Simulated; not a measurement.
# Cs2Se6Y2Ag2, r2SCAN: a self-consistent calculation at fixed positions

Program: an electronic-structure code (development build), plane waves with its own PAW datasets. The cell is a known structure type with other elements put in, at an estimated volume. It was generated, and needn't be a real material.

## Input

Lengths are in Å, energies in eV and positions fractional. Keys for the starting density, mixing and convergence are left out.

```yaml
crystal:
  lattice:
    - [4.136764, 0.0, 0.0]
    - [2.068382, -7.899352, 0.0]
    - [0.0, 0.0, -10.917484]
  atoms:
    - { symbol: Cs, position: [0.74095, 0.5181, 0.75] }
    - { symbol: Cs, position: [0.25905, 0.4819, 0.25] }
    - { symbol: Se, position: [0.3813, 0.2374, 0.9422] }
    - { symbol: Se, position: [0.6187, 0.7626, 0.4422] }
    - { symbol: Se, position: [0.6187, 0.7626, 0.0578] }
    - { symbol: Se, position: [0.3813, 0.2374, 0.5578] }
    - { symbol: "Y", position: [0.0, 0.0, 0.0] }
    - { symbol: "Y", position: [0.0, 0.0, 0.5] }
    - { symbol: Se, position: [0.05435, 0.8913, 0.75] }
    - { symbol: Se, position: [0.94565, 0.1087, 0.25] }
    - { symbol: Ag, position: [0.45945, 0.0811, 0.75] }
    - { symbol: Ag, position: [0.54055, 0.9189, 0.25] }
kpoints:
  mp_grid: { grid: [5, 3, 2], shift: [0.0, 0.0, 0.5] }
magnetization:
  spin_polarized: false
scf:
  occupations: { method: cold, width: 0.0312 }
  lower_state_search: "off"
hamiltonian:
  pseudopotentials: { kind: paw }
  xc: r2scan
basis:
  ecutwfc: 500
```

## Result

- Free energy: -67183.4034 eV per cell, -5598.6170 eV per atom (its zero depends on the PAW datasets)
- Energy extrapolated to zero smearing: -67183.4030 eV per cell
- Valence electrons: 174
- k-points at the start of the run: 8
- Spin: not polarised

Electrons near each atom are the smooth valence density's integral over a sphere (radii in Å: Cs 1.40, Se 1.40, Y 1.40, Ag 1.40). The spheres may overlap, only waves up to 11 Å⁻¹ are summed, and the values aren't ionic charges.

| Atom | Electrons |
|---|---|
| Cs 1 | 6.69 |
| Cs 2 | 6.69 |
| Se 3 | 15.14 |
| Se 4 | 15.14 |
| Se 5 | 15.14 |
| Se 6 | 15.14 |
| Y 7 | 8.78 |
| Y 8 | 8.78 |
| Se 9 | 15.14 |
| Se 10 | 15.14 |
| Ag 11 | 18.32 |
| Ag 12 | 18.32 |

Long-wave Fourier components of the smooth valence density, as its integral over the cell times exp(-iG·r), in electrons:

| h k l | d, Å | Re | Im |
|---|---|---|---|
| 0 1 0 | 7.899 | 63.4 | 0.00 |
| 0 1 1 | 6.400 | 17.5 | 0.00 |
| 0 1 -1 | 6.400 | -17.5 | 0.00 |
| 0 0 2 | 5.459 | -14.7 | 0.00 |
| 0 1 2 | 4.491 | -19.5 | 0.00 |
| 0 1 -2 | 4.491 | -19.5 | 0.00 |
| 1 0 0 | 4.002 | -29.3 | 0.00 |
| 1 1 0 | 4.002 | -29.3 | 0.00 |
| 0 2 0 | 3.950 | -7.21 | 0.00 |
| 1 0 1 | 3.757 | 18.9 | 0.00 |
| 1 0 -1 | 3.757 | -18.9 | 0.00 |
| 1 1 1 | 3.757 | -18.9 | 0.00 |
| 1 1 -1 | 3.757 | 18.9 | 0.00 |
| 0 2 1 | 3.714 | 4.92 | 0.00 |

This state isn't known to be the ground state.
